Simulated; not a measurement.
# W2O4, r2SCAN: a self-consistent calculation at fixed positions

Program: an electronic-structure code (development build), plane waves with its own PAW datasets. The cell is a known structure type with other elements put in, at an estimated volume. It was generated, and needn't be a real material.

## Input

Lengths are in Å, energies in eV and positions fractional. Keys for the starting density, mixing and convergence are left out.

```yaml
crystal:
  lattice:
    - [4.65601286, 0.0, 0.0]
    - [0.0, 4.65601286, 0.0]
    - [0.0, 0.0, 3.06063786]
  atoms:
    - { symbol: W, position: [0.0, 0.0, 0.0], spin: 2.0 }
    - { symbol: W, position: [0.5, 0.5, 0.5], spin: 2.0 }
    - { symbol: O, position: [0.304, 0.304, 0.0] }
    - { symbol: O, position: [0.696, 0.696, 0.0] }
    - { symbol: O, position: [0.804, 0.196, 0.5] }
    - { symbol: O, position: [0.196, 0.804, 0.5] }
kpoints:
  mp_grid: { grid: [4, 4, 6], shift: [0.5, 0.5, 0.0] }
magnetization:
  spin_polarized: true
scf:
  occupations: { method: gaussian, width: 0.0187 }
hamiltonian:
  pseudopotentials: { kind: paw }
  xc: r2scan
basis:
  ecutwfc: 500
```

## Result

- Free energy: -23069.3886 eV per cell, -3844.8981 eV per atom (its zero depends on the PAW datasets)
- Energy extrapolated to zero smearing: -23069.3878 eV per cell
- Valence electrons: 52
- k-points at the start of the run: 12
- Spin: collinear
- Total spin moment of the cell: about 4.0 μB

Electrons near each atom are the smooth valence density's integral over a sphere (radii in Å: W 1.40, O 0.95). The spheres may overlap, only waves up to 11 Å⁻¹ are summed, and the values aren't ionic charges. The spin moments are the program's own, from other spheres that don't overlap.

| Atom | Electrons | Spin moment, μB |
|---|---|---|
| W 1 | 13.05 | 0.97 |
| W 2 | 13.05 | 0.97 |
| O 3 | 5.89 | 0.05 |
| O 4 | 5.89 | 0.05 |
| O 5 | 5.89 | 0.05 |
| O 6 | 5.89 | 0.05 |

Long-wave Fourier components of the smooth valence density, as its integral over the cell times exp(-iG·r), in electrons:

| h k l | d, Å | Re | Im |
|---|---|---|---|
| 1 1 0 | 3.292 | 18.0 | 0.00 |
| 1 -1 0 | 3.292 | 18.0 | 0.00 |
| 0 1 1 | 2.558 | 6.64 | 0.00 |
| 0 1 -1 | 2.558 | 6.64 | 0.00 |
| 1 0 1 | 2.558 | 6.64 | 0.00 |
| 1 0 -1 | 2.558 | 6.64 | 0.00 |
| 0 2 0 | 2.328 | -0.85 | 0.00 |
| 2 0 0 | 2.328 | -0.85 | 0.00 |
| 1 1 1 | 2.242 | -12.5 | 0.00 |
| 1 1 -1 | 2.242 | -12.5 | 0.00 |
| 1 -1 1 | 2.242 | 12.5 | 0.00 |
| 1 -1 -1 | 2.242 | 12.5 | 0.00 |
| 1 2 0 | 2.082 | 7.70 | 0.00 |
| 1 -2 0 | 2.082 | -7.70 | 0.00 |

This state isn't known to be the ground state.
